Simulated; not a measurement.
# Al2B2O6, PBE: a self-consistent calculation at fixed positions

Program: an electronic-structure code (development build), plane waves with its own PAW datasets. The cell is disordered. It was generated, and needn't be a real material.

## Input

Lengths are in Å, energies in eV and positions fractional. Keys for the starting density, mixing and convergence are left out.

```yaml
crystal:
  lattice:
    - [5.467469, -0.362345, 0.291902]
    - [0.185771, 3.789639, 0.325255]
    - [0.409145, 0.228675, 4.034509]
  atoms:
    - { symbol: Al, position: [0.55072, 0.314551, 0.778613] }
    - { symbol: Al, position: [0.133687, 0.747392, 0.441594] }
    - { symbol: B, position: [0.10017, 0.293928, 0.132486] }
    - { symbol: B, position: [0.972411, 0.205552, 0.707376] }
    - { symbol: O, position: [0.404794, 0.283775, 0.31249] }
    - { symbol: O, position: [0.759295, 0.187397, 0.309227] }
    - { symbol: O, position: [0.745055, 0.828052, 0.700302] }
    - { symbol: O, position: [0.798262, 0.66127, 0.232412] }
    - { symbol: O, position: [0.523518, 0.847466, 0.417451] }
    - { symbol: O, position: [0.284352, 0.71649, 0.913836] }
kpoints:
  mp_grid: { grid: [4, 5, 5], shift: [0.0, 0.0, 0.0] }
magnetization:
  spin_polarized: false
scf:
  occupations: { method: fermi_dirac }
  lower_state_search: "off"
hamiltonian:
  pseudopotentials: { kind: paw }
  xc: pbe
basis:
  ecutwfc: 420
```

## Result

- Free energy: -4769.9453 eV per cell, -476.9945 eV per atom (its zero depends on the PAW datasets)
- Energy extrapolated to zero smearing: -4769.8775 eV per cell
- Valence electrons: 48
- k-points at the start of the run: 51
- Spin: not polarised

Electrons near each atom are the smooth valence density's integral over a sphere (radii in Å: Al 1.40, B 1.15, O 0.95). The spheres may overlap, only waves up to 11 Å⁻¹ are summed, and the values aren't ionic charges.

| Atom | Electrons |
|---|---|
| Al 1 | 2.11 |
| Al 2 | 2.44 |
| B 3 | 2.62 |
| B 4 | 2.59 |
| O 5 | 5.58 |
| O 6 | 5.52 |
| O 7 | 5.56 |
| O 8 | 5.46 |
| O 9 | 5.55 |
| O 10 | 5.58 |

Long-wave Fourier components of the smooth valence density, as its integral over the cell times exp(-iG·r), in electrons:

| h k l | d, Å | Re | Im |
|---|---|---|---|
| 1 0 0 | 5.422 | -5.53 | 6.68 |
| 0 0 1 | 3.971 | -4.69 | -8.23 |
| 0 1 0 | 3.765 | 1.91 | 4.87 |
| 1 0 1 | 3.466 | 7.75 | -2.86 |
| 1 -1 0 | 3.145 | 0.25 | 5.36 |
| 1 1 0 | 3.043 | -4.04 | 1.65 |
| 1 0 -1 | 2.993 | 1.10 | -9.25 |
| 0 1 1 | 2.962 | -11.6 | 4.27 |
| 2 0 0 | 2.711 | -8.17 | 5.80 |
| 1 1 1 | 2.700 | 6.02 | 2.37 |
| 0 1 -1 | 2.549 | 3.10 | 0.32 |
| 1 -1 -1 | 2.510 | 3.19 | -1.75 |
| 1 -1 1 | 2.423 | -6.62 | -1.54 |
| 2 0 1 | 2.418 | -0.64 | -0.87 |

This state isn't known to be the ground state.
